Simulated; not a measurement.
# Yb4Ni4In4, r2SCAN: a self-consistent calculation at fixed positions

Program: an electronic-structure code (development build), plane waves with its own PAW datasets. The cell is a known structure type with other elements put in, at an estimated volume. It was generated, and needn't be a real material.

## Input

Lengths are in Å, energies in eV and positions fractional. Keys for the starting density, mixing and convergence are left out.

```yaml
crystal:
  lattice:
    - [7.142214, 0.0, 0.0]
    - [0.0, 4.48289, 0.0]
    - [0.0, 0.0, 7.673869]
  atoms:
    - { symbol: Yb, position: [0.023, 0.25, 0.195] }
    - { symbol: Yb, position: [0.477, 0.75, 0.695] }
    - { symbol: Yb, position: [0.523, 0.25, 0.305] }
    - { symbol: Yb, position: [0.977, 0.75, 0.805] }
    - { symbol: Ni, position: [0.798, 0.25, 0.589] }
    - { symbol: Ni, position: [0.702, 0.75, 0.089] }
    - { symbol: Ni, position: [0.298, 0.25, 0.911] }
    - { symbol: Ni, position: [0.202, 0.75, 0.411] }
    - { symbol: In, position: [0.19, 0.25, 0.573] }
    - { symbol: In, position: [0.31, 0.75, 0.073] }
    - { symbol: In, position: [0.69, 0.25, 0.927] }
    - { symbol: In, position: [0.81, 0.75, 0.427] }
kpoints:
  mp_grid: { grid: [3, 4, 3], shift: [0.5, 0.0, 0.0] }
magnetization:
  spin_polarized: false
scf:
  occupations: { method: fermi_dirac }
  lower_state_search: standard
hamiltonian:
  pseudopotentials: { kind: paw }
  xc: r2scan
basis:
  ecutwfc: 500
```

## Result

- Free energy: -101056.7903 eV per cell, -8421.3992 eV per atom (its zero depends on the PAW datasets)
- Energy extrapolated to zero smearing: -101056.4997 eV per cell
- Valence electrons: 220
- k-points at the start of the run: 12
- Spin: not polarised

Electrons near each atom are the smooth valence density's integral over a sphere (radii in Å: Yb 1.40, Ni 1.38, In 1.40). The spheres may overlap, only waves up to 11 Å⁻¹ are summed, and the values aren't ionic charges.

| Atom | Electrons |
|---|---|
| Yb 1 | 22.04 |
| Yb 2 | 22.04 |
| Yb 3 | 22.04 |
| Yb 4 | 22.04 |
| Ni 5 | 17.61 |
| Ni 6 | 17.61 |
| Ni 7 | 17.61 |
| Ni 8 | 17.61 |
| In 9 | 11.69 |
| In 10 | 11.69 |
| In 11 | 11.69 |
| In 12 | 11.69 |

Long-wave Fourier components of the smooth valence density, as the integral over the cell of the density times exp(-iG·r), in electrons:

| h k l | d, Å | Re | Im |
|---|---|---|---|
| 1 0 1 | 5.228 | -2.78 | 0.00 |
| 1 0 -1 | 5.228 | -2.78 | 0.00 |
| 0 1 1 | 3.871 | -21.9 | 0.00 |
| 0 1 -1 | 3.871 | 21.9 | 0.00 |
| 0 0 2 | 3.837 | -8.73 | 0.00 |
| 2 0 0 | 3.571 | -5.13 | 0.00 |
| 1 1 1 | 3.403 | -22.2 | 0.00 |
| 1 1 -1 | 3.403 | -22.2 | 0.00 |
| 1 -1 1 | 3.403 | 22.2 | 0.00 |
| 1 -1 -1 | 3.403 | 22.2 | 0.00 |
| 1 0 2 | 3.380 | 18.4 | 0.00 |
| 1 0 -2 | 3.380 | -18.4 | 0.00 |
| 2 0 1 | 3.238 | -25.6 | 0.00 |
| 2 0 -1 | 3.238 | 25.6 | 0.00 |

This state isn't known to be the ground state. Spin polarisation was switched off, and a magnetic state may lie much lower.
